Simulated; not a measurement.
# TiMn3N, PBE0: a self-consistent calculation at fixed positions

Program: an electronic-structure code (development build), plane waves with its own PAW datasets. The cell is a known structure type with other elements put in, then strained and with its atoms displaced. It was generated, and needn't be a real material.

## Input

Lengths are in Å, energies in eV and positions fractional. Keys for the starting density, mixing and convergence are left out.

```yaml
crystal:
  lattice:
    - [4.01908, -0.003515, 0.040145]
    - [-0.003515, 4.025602, 0.001439]
    - [0.040145, 0.001439, 3.946093]
  atoms:
    - { symbol: Ti, position: [0.030901, 0.978178, 0.003991], spin: 1.0 }
    - { symbol: Mn, position: [0.985371, 0.482141, 0.509636], spin: 4.5 }
    - { symbol: Mn, position: [0.502838, 0.990464, 0.493208], spin: 4.5 }
    - { symbol: Mn, position: [0.473158, 0.500645, 0.997511], spin: 4.5 }
    - { symbol: "N", position: [0.539639, 0.524522, 0.499302] }
kpoints:
  mp_grid: { grid: [5, 5, 5], shift: [0, 0, 0] }
magnetization:
  spin_polarized: true
scf:
  occupations: { method: fermi_dirac, width: 0.0225 }
hamiltonian:
  pseudopotentials: { kind: paw }
  xc: pbe0
basis:
  ecutwfc: 420
```

## Result

- Free energy: -14578.4396 eV per cell, -2915.6879 eV per atom (its zero depends on the PAW datasets)
- Energy extrapolated to zero smearing: -14578.4395 eV per cell
- Valence electrons: 62
- k-points at the start of the run: 63
- Spin: collinear
- Total spin moment of the cell: about 8.4 μB

Electrons near each atom are the smooth valence density's integral over a sphere (radii in Å: Ti 1.40, Mn 1.40, N 1.02). The spheres may overlap, only waves up to 11 Å⁻¹ are summed, and the values aren't ionic charges. The spin moments are the program's own, from other spheres that don't overlap.

| Atom | Electrons | Spin moment, μB |
|---|---|---|
| Ti 1 | 10.95 | -1.58 |
| Mn 2 | 14.90 | 3.06 |
| Mn 3 | 14.77 | 3.20 |
| Mn 4 | 14.79 | 3.24 |
| N 5 | 5.20 | -0.16 |

Long-wave Fourier components of the smooth valence density, as its integral over the cell times exp(-iG·r), in electrons:

| h k l | d, Å | Re | Im |
|---|---|---|---|
| 0 1 0 | 4.026 | -7.11 | 1.27 |
| 1 0 0 | 4.019 | -7.03 | -1.48 |
| 0 0 1 | 3.946 | -7.03 | 0.16 |
| 1 -1 0 | 2.846 | -0.36 | 0.11 |
| 1 0 1 | 2.844 | 0.05 | -4.28 |
| 1 1 0 | 2.841 | -0.04 | -2.57 |
| 0 1 1 | 2.819 | 0.08 | -0.35 |
| 0 1 -1 | 2.817 | -0.16 | 2.33 |
| 1 0 -1 | 2.787 | 0.10 | -5.64 |
| 1 -1 1 | 2.324 | 28.4 | -1.12 |
| 1 1 1 | 2.322 | 28.8 | 4.10 |
| 1 -1 -1 | 2.293 | 28.2 | -0.78 |
| 1 1 -1 | 2.290 | 28.4 | 4.37 |
| 0 2 0 | 2.013 | 29.1 | 3.19 |

This state isn't known to be the ground state. A hybrid can settle in a wrong state on a partly filled d or f shell, so these values are doubtful.
